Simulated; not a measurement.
# Fe5Li, a composed functional: a self-consistent calculation at fixed positions

Program: an electronic-structure code (development build), plane waves with its own PAW datasets. The cell is a known structure type with other elements put in, at an estimated volume. It was generated, and needn't be a real material.

## Input

Lengths are in Å, energies in eV and positions fractional. Keys for the starting density, mixing and convergence are left out.

```yaml
crystal:
  lattice:
    - [2.31403, 4.008014, 0.0]
    - [-2.31403, 4.008014, 0.0]
    - [0.0, 0.0, 3.872459]
  atoms:
    - { symbol: Fe, position: [0.3333, 0.3334, 0.0] }
    - { symbol: Fe, position: [0.6666, 0.6667, 0.0] }
    - { symbol: Fe, position: [0.5, 0.5, 0.5] }
    - { symbol: Fe, position: [0.5, 0.0, 0.5] }
    - { symbol: Fe, position: [0.0, 0.5, 0.5] }
    - { symbol: Li, position: [0.0, 0.0, 0.0] }
kpoints:
  mp_grid: { grid: [5, 5, 5], shift: [0.0, 0.0, 0.0] }
magnetization:
  spin_polarized: false
scf:
  occupations: { method: cold, width: 0.0168 }
  lower_state_search: "off"
hamiltonian:
  pseudopotentials: { kind: paw }
  xc: { exchange: { b88: 0.79, rpbe: 0.21 }, correlation: pbe }
basis:
  ecutwfc: 420
```

## Result

- Free energy: -22637.7243 eV per cell, -3772.9541 eV per atom (its zero depends on the PAW datasets)
- Energy extrapolated to zero smearing: -22637.7246 eV per cell
- Valence electrons: 83
- k-points at the start of the run: 27
- Spin: not polarised

Electrons near each atom are the smooth valence density's integral over a sphere (radii in Å: Fe 1.40, Li 1.40). The spheres may overlap, only waves up to 11 Å⁻¹ are summed, and the values aren't ionic charges.

| Atom | Electrons |
|---|---|
| Fe 1 | 16.16 |
| Fe 2 | 16.16 |
| Fe 3 | 16.35 |
| Fe 4 | 16.34 |
| Fe 5 | 16.34 |
| Li 6 | 2.91 |

Long-wave Fourier components of the smooth valence density, as its integral over the cell times exp(-iG·r), in electrons:

| h k l | d, Å | Re | Im |
|---|---|---|---|
| 0 1 0 | 4.008 | -24.0 | 0.00 |
| 1 0 0 | 4.008 | -24.0 | 0.00 |
| 1 1 0 | 4.008 | -23.9 | 0.00 |
| 0 0 1 | 3.873 | -10.8 | 0.00 |
| 0 1 1 | 2.785 | 1.78 | 0.00 |
| 0 1 -1 | 2.785 | 1.78 | 0.00 |
| 1 0 1 | 2.785 | 1.78 | 0.00 |
| 1 0 -1 | 2.785 | 1.78 | 0.00 |
| 1 1 1 | 2.785 | 1.79 | 0.00 |
| 1 1 -1 | 2.785 | 1.79 | 0.00 |
| 1 -1 0 | 2.314 | 11.2 | 0.01 |
| 1 2 0 | 2.314 | 11.2 | -0.01 |
| 2 1 0 | 2.314 | 11.2 | 0.01 |
| 0 2 0 | 2.004 | 18.3 | 0.01 |

This state isn't known to be the ground state.
